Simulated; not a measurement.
# Ho4C8, PBE: a self-consistent calculation at fixed positions

Program: an electronic-structure code (development build), plane waves with its own PAW datasets. The cell is disordered. It was generated, and needn't be a real material.

## Input

Lengths are in Å, energies in eV and positions fractional. Keys for the starting density, mixing and convergence are left out.

```yaml
crystal:
  lattice:
    - [5.760338, 1.247431, 0.213023]
    - [0.637925, 6.202036, 0.91978]
    - [-0.141589, -0.351991, 4.660519]
  atoms:
    - { symbol: Ho, position: [0.617539, 0.233568, 0.034279] }
    - { symbol: Ho, position: [0.91513, 0.358197, 0.525457] }
    - { symbol: Ho, position: [0.438471, 0.737779, 0.320439] }
    - { symbol: Ho, position: [0.973638, 0.675824, 0.996477] }
    - { symbol: C, position: [0.320572, 0.137156, 0.707624] }
    - { symbol: C, position: [0.259227, 0.891112, 0.842731] }
    - { symbol: C, position: [0.556987, 0.89342, 0.867447] }
    - { symbol: C, position: [0.23174, 0.156723, 0.069122] }
    - { symbol: C, position: [0.016846, 0.950885, 0.594921] }
    - { symbol: C, position: [0.575368, 0.038385, 0.497206] }
    - { symbol: C, position: [0.07314, 0.676125, 0.497351] }
    - { symbol: C, position: [0.541421, 0.621125, 0.832089] }
kpoints:
  mp_grid: { grid: [3, 3, 4], shift: [0.0, 0.0, 0.0] }
magnetization:
  spin_polarized: false
scf:
  occupations: { method: fermi_dirac }
  lower_state_search: "off"
hamiltonian:
  pseudopotentials: { kind: paw }
  xc: pbe
basis:
  ecutwfc: 420
```

## Result

- Free energy: -47261.4925 eV per cell, -3938.4577 eV per atom (its zero depends on the PAW datasets)
- Energy extrapolated to zero smearing: -47260.3346 eV per cell
- Valence electrons: 116
- k-points at the start of the run: 19
- Spin: not polarised

Electrons near each atom are the smooth valence density's integral over a sphere (radii in Å: Ho 1.40, C 1.06). The spheres may overlap, only waves up to 11 Å⁻¹ are summed, and the values aren't ionic charges.

| Atom | Electrons |
|---|---|
| Ho 1 | 19.11 |
| Ho 2 | 19.11 |
| Ho 3 | 19.21 |
| Ho 4 | 19.14 |
| C 5 | 3.78 |
| C 6 | 3.80 |
| C 7 | 3.82 |
| C 8 | 3.44 |
| C 9 | 3.60 |
| C 10 | 3.49 |
| C 11 | 3.66 |
| C 12 | 3.64 |

Long-wave Fourier components of the smooth valence density, as the integral over the cell of the density times exp(-iG·r), in electrons:

| h k l | d, Å | Re | Im |
|---|---|---|---|
| 0 1 0 | 5.970 | -7.20 | 6.81 |
| 1 0 0 | 5.600 | -1.00 | 9.39 |
| 1 1 0 | 4.928 | 0.88 | -7.89 |
| 0 0 1 | 4.662 | 7.90 | -4.92 |
| 0 1 1 | 3.816 | 12.2 | 6.08 |
| 1 0 -1 | 3.642 | -5.72 | -8.35 |
| 1 -1 0 | 3.564 | -34.0 | -8.89 |
| 0 1 -1 | 3.548 | -4.76 | 0.18 |
| 1 0 1 | 3.527 | -9.90 | 18.7 |
| 1 1 1 | 3.445 | -5.71 | 27.0 |
| 1 1 -1 | 3.332 | 1.26 | 41.6 |
| 1 2 0 | 3.063 | 3.84 | 1.80 |
| 0 2 0 | 2.985 | -35.2 | -6.65 |
| 1 -1 -1 | 2.926 | -6.45 | -34.4 |

This state isn't known to be the ground state. Spin polarisation was switched off, and a magnetic state may lie much lower.
